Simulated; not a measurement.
# Sn2P2Zn2, a composed functional: a self-consistent calculation at fixed positions

Program: an electronic-structure code (development build), plane waves with its own PAW datasets. The cell is a known structure type with other elements put in, at an estimated volume, with no exact symmetry. It was generated, and needn't be a real material.

## Input

Lengths are in Å, energies in eV and positions fractional. Keys for the starting density, mixing and convergence are left out.

```yaml
crystal:
  lattice:
    - [2.12145947, 3.58366878, -0.04246371]
    - [-2.1485018, 3.59928183, -0.01035113]
    - [-0.0672669, -0.06387376, 8.79288594]
  atoms:
    - { symbol: Sn, position: [0.344379, 0.341324, 0.258729] }
    - { symbol: Sn, position: [0.621771, 0.706486, 0.750948] }
    - { symbol: P, position: [0.018305, 0.98083, 0.999393] }
    - { symbol: P, position: [0.010207, 0.008302, 0.496292] }
    - { symbol: Zn, position: [0.296561, 0.354224, 0.74873] }
    - { symbol: Zn, position: [0.641292, 0.713982, 0.255575] }
kpoints:
  mp_grid: { grid: [5, 5, 2], shift: [0.5, 0.0, 0.0] }
magnetization:
  spin_polarized: false
scf:
  occupations: { method: fermi_dirac }
  lower_state_search: "off"
hamiltonian:
  pseudopotentials: { kind: paw }
  xc: { exchange: pbe, correlation: lyp }
basis:
  ecutwfc: 420
```

## Result

- Free energy: -20188.3111 eV per cell, -3364.7185 eV per atom (its zero depends on the PAW datasets)
- Energy extrapolated to zero smearing: -20188.2492 eV per cell
- Valence electrons: 62
- k-points at the start of the run: 26
- Spin: not polarised

Electrons near each atom are the smooth valence density's integral over a sphere (radii in Å: Sn 1.40, P 1.39, Zn 1.40). The spheres may overlap, only waves up to 11 Å⁻¹ are summed, and the values aren't ionic charges.

| Atom | Electrons |
|---|---|
| Sn 1 | 12.39 |
| Sn 2 | 12.38 |
| P 3 | 4.02 |
| P 4 | 4.05 |
| Zn 5 | 11.50 |
| Zn 6 | 11.52 |

Long-wave Fourier components of the smooth valence density, as its integral over the cell times exp(-iG·r), in electrons:

| h k l | d, Å | Re | Im |
|---|---|---|---|
| 0 0 1 | 8.791 | -1.11 | -0.06 |
| 0 0 2 | 4.396 | -34.6 | 1.97 |
| 0 1 0 | 3.682 | -10.4 | 3.02 |
| 1 0 0 | 3.658 | -15.6 | -3.43 |
| 1 1 0 | 3.591 | -14.2 | 0.29 |
| 0 1 1 | 3.403 | 0.05 | -0.47 |
| 1 0 -1 | 3.402 | -1.45 | -1.41 |
| 0 1 -1 | 3.390 | 0.62 | 1.66 |
| 1 0 1 | 3.353 | 2.37 | 1.71 |
| 1 1 -1 | 3.342 | -1.26 | 0.44 |
| 1 1 1 | 3.308 | 2.02 | -0.52 |
| 0 0 3 | 2.930 | 2.25 | -0.26 |
| 1 0 -2 | 2.841 | 20.4 | 3.03 |
| 0 1 2 | 2.831 | 16.0 | -2.78 |

This state isn't known to be the ground state.
